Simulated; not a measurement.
# Hg2In4S8, PBE: a self-consistent calculation at fixed positions

Program: an electronic-structure code (development build), plane waves with its own PAW datasets. The cell is a slab in vacuum. It was generated, and needn't be a real material.

## Input

Lengths are in Å, energies in eV and positions fractional. Keys for the starting density, mixing and convergence are left out.

```yaml
crystal:
  lattice:
    - [7.658995, 0.0, 0.0]
    - [3.771882, 6.694686, 0.0]
    - [0.0, 0.0, 22.13338932]
  atoms:
    - { symbol: Hg, position: [0.167343, 0.178785, 0.4976951] }
    - { symbol: Hg, position: [0.502071, 0.472833, 0.56312756] }
    - { symbol: In, position: [0.673525, 0.653134, 0.38429156] }
    - { symbol: In, position: [0.630492, 0.183095, 0.38647589] }
    - { symbol: In, position: [0.172458, 0.657513, 0.39214694] }
    - { symbol: In, position: [0.833705, 0.834955, 0.53100206] }
    - { symbol: S, position: [0.705369, 0.67425, 0.61282079] }
    - { symbol: S, position: [0.962882, 0.536845, 0.44977129] }
    - { symbol: S, position: [0.137962, 0.660529, 0.60267824] }
    - { symbol: S, position: [0.16727, 0.164079, 0.61570844] }
    - { symbol: S, position: [0.692569, 0.096427, 0.60462974] }
    - { symbol: S, position: [0.964029, 0.969375, 0.44898109] }
    - { symbol: S, position: [0.504819, 0.480072, 0.44811862] }
    - { symbol: S, position: [0.547892, 0.962178, 0.45555701] }
kpoints:
  mp_grid: { grid: [3, 3, 1], shift: [0.0, 0.0, 0.0] }
magnetization:
  spin_polarized: false
scf:
  occupations: { method: fermi_dirac }
hamiltonian:
  pseudopotentials: { kind: paw }
  xc: pbe
basis:
  ecutwfc: 420
```

## Result

- Free energy: -57230.8609 eV per cell, -4087.9186 eV per atom (its zero depends on the PAW datasets)
- Energy extrapolated to zero smearing: -57230.5851 eV per cell
- Valence electrons: 140
- k-points at the start of the run: 5
- Spin: not polarised

Electrons near each atom are the smooth valence density's integral over a sphere (radii in Å: Hg 1.40, In 1.40, S 1.32). The spheres may overlap, only waves up to 11 Å⁻¹ are summed, and the values aren't ionic charges.

| Atom | Electrons |
|---|---|
| Hg 1 | 18.44 |
| Hg 2 | 18.47 |
| In 3 | 11.44 |
| In 4 | 11.44 |
| In 5 | 11.43 |
| In 6 | 11.57 |
| S 7 | 4.92 |
| S 8 | 5.37 |
| S 9 | 5.01 |
| S 10 | 4.83 |
| S 11 | 5.07 |
| S 12 | 5.33 |
| S 13 | 5.39 |
| S 14 | 5.33 |

Long-wave Fourier components of the smooth valence density, as its integral over the cell times exp(-iG·r), in electrons:

| h k l | d, Å | Re | Im |
|---|---|---|---|
| 0 0 1 | 22.133 | -121 | -7.19 |
| 0 0 2 | 11.067 | 72.7 | 9.60 |
| 0 0 3 | 7.378 | -19.4 | -5.49 |
| 0 1 0 | 6.695 | -10.4 | 3.25 |
| 1 0 0 | 6.673 | -8.42 | 8.14 |
| 1 1 0 | 6.623 | 2.65 | 12.9 |
| 0 1 1 | 6.408 | 11.9 | -0.23 |
| 0 1 -1 | 6.408 | 3.32 | -1.64 |
| 1 0 1 | 6.389 | 9.63 | -4.18 |
| 1 0 -1 | 6.389 | 1.71 | -5.82 |
| 1 1 1 | 6.345 | 1.90 | -9.34 |
| 1 1 -1 | 6.345 | -4.61 | -10.6 |
| 0 1 2 | 5.728 | -6.30 | -4.09 |
| 0 1 -2 | 5.728 | 5.79 | -5.46 |

This state isn't known to be the ground state.
